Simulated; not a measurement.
# S2Dy2F2, CAM-B3LYP: a self-consistent calculation at fixed positions

Program: an electronic-structure code (development build), plane waves with its own PAW datasets. The cell is a known structure type with other elements put in, at an estimated volume. It was generated, and needn't be a real material.

## Input

Lengths are in Å, energies in eV and positions fractional. Keys for the starting density, mixing and convergence are left out.

```yaml
crystal:
  lattice:
    - [3.8952529, 0.0, 0.0]
    - [0.0, 3.8952529, 0.0]
    - [0.0, 0.0, 6.81474871]
  atoms:
    - { symbol: S, position: [0.25, 0.25, 0.6485] }
    - { symbol: S, position: [0.75, 0.75, 0.3515] }
    - { symbol: Dy, position: [0.25, 0.25, 0.231] }
    - { symbol: Dy, position: [0.75, 0.75, 0.769] }
    - { symbol: F, position: [0.75, 0.25, 0.0] }
    - { symbol: F, position: [0.25, 0.75, 0.0] }
kpoints:
  mp_grid: { grid: [3, 3, 2], shift: [0, 0, 0] }
magnetization:
  spin_polarized: false
scf:
  occupations: { method: fermi_dirac, width: 0.0419 }
hamiltonian:
  pseudopotentials: { kind: paw }
  xc: cam_b3lyp
basis:
  ecutwfc: 420
```

## Result

The hybrid ran on the mesh above. Its free energy and density were then corrected to a 5×5×3 mesh, by adding the change that a BLYP run showed between the two meshes.

- Free energy: -24694.7105 eV per cell, -4115.7851 eV per atom (its zero depends on the PAW datasets)
- Valence electrons: 66
- Spin: not polarised

Electrons near each atom are the smooth valence density's integral over a sphere (radii in Å: S 1.32, Dy 1.40, F 0.96). The spheres may overlap, only waves up to 11 Å⁻¹ are summed, and the values aren't ionic charges.

| Atom | Electrons |
|---|---|
| S 1 | 5.41 |
| S 2 | 5.41 |
| Dy 3 | 17.64 |
| Dy 4 | 17.64 |
| F 5 | 6.75 |
| F 6 | 6.75 |

Long-wave Fourier components of the smooth valence density, as its integral over the cell times exp(-iG·r), in electrons:

| h k l | d, Å | Re | Im |
|---|---|---|---|
| 0 0 1 | 6.815 | 11.4 | 0.00 |
| 0 0 2 | 3.407 | -16.7 | 0.00 |
| 0 1 1 | 3.382 | -21.7 | 0.00 |
| 0 1 -1 | 3.382 | 21.7 | 0.00 |
| 1 0 1 | 3.382 | -21.7 | 0.00 |
| 1 0 -1 | 3.382 | 21.7 | 0.00 |
| 1 1 0 | 2.754 | -17.6 | 0.00 |
| 1 -1 0 | 2.754 | 17.7 | 0.00 |
| 0 1 2 | 2.565 | -8.94 | 0.00 |
| 0 1 -2 | 2.565 | 9.00 | 0.00 |
| 1 0 2 | 2.565 | -8.94 | 0.00 |
| 1 0 -2 | 2.565 | 9.00 | 0.00 |
| 1 1 1 | 2.554 | 9.71 | 0.00 |
| 1 1 -1 | 2.554 | 9.68 | 0.00 |

This state isn't known to be the ground state.
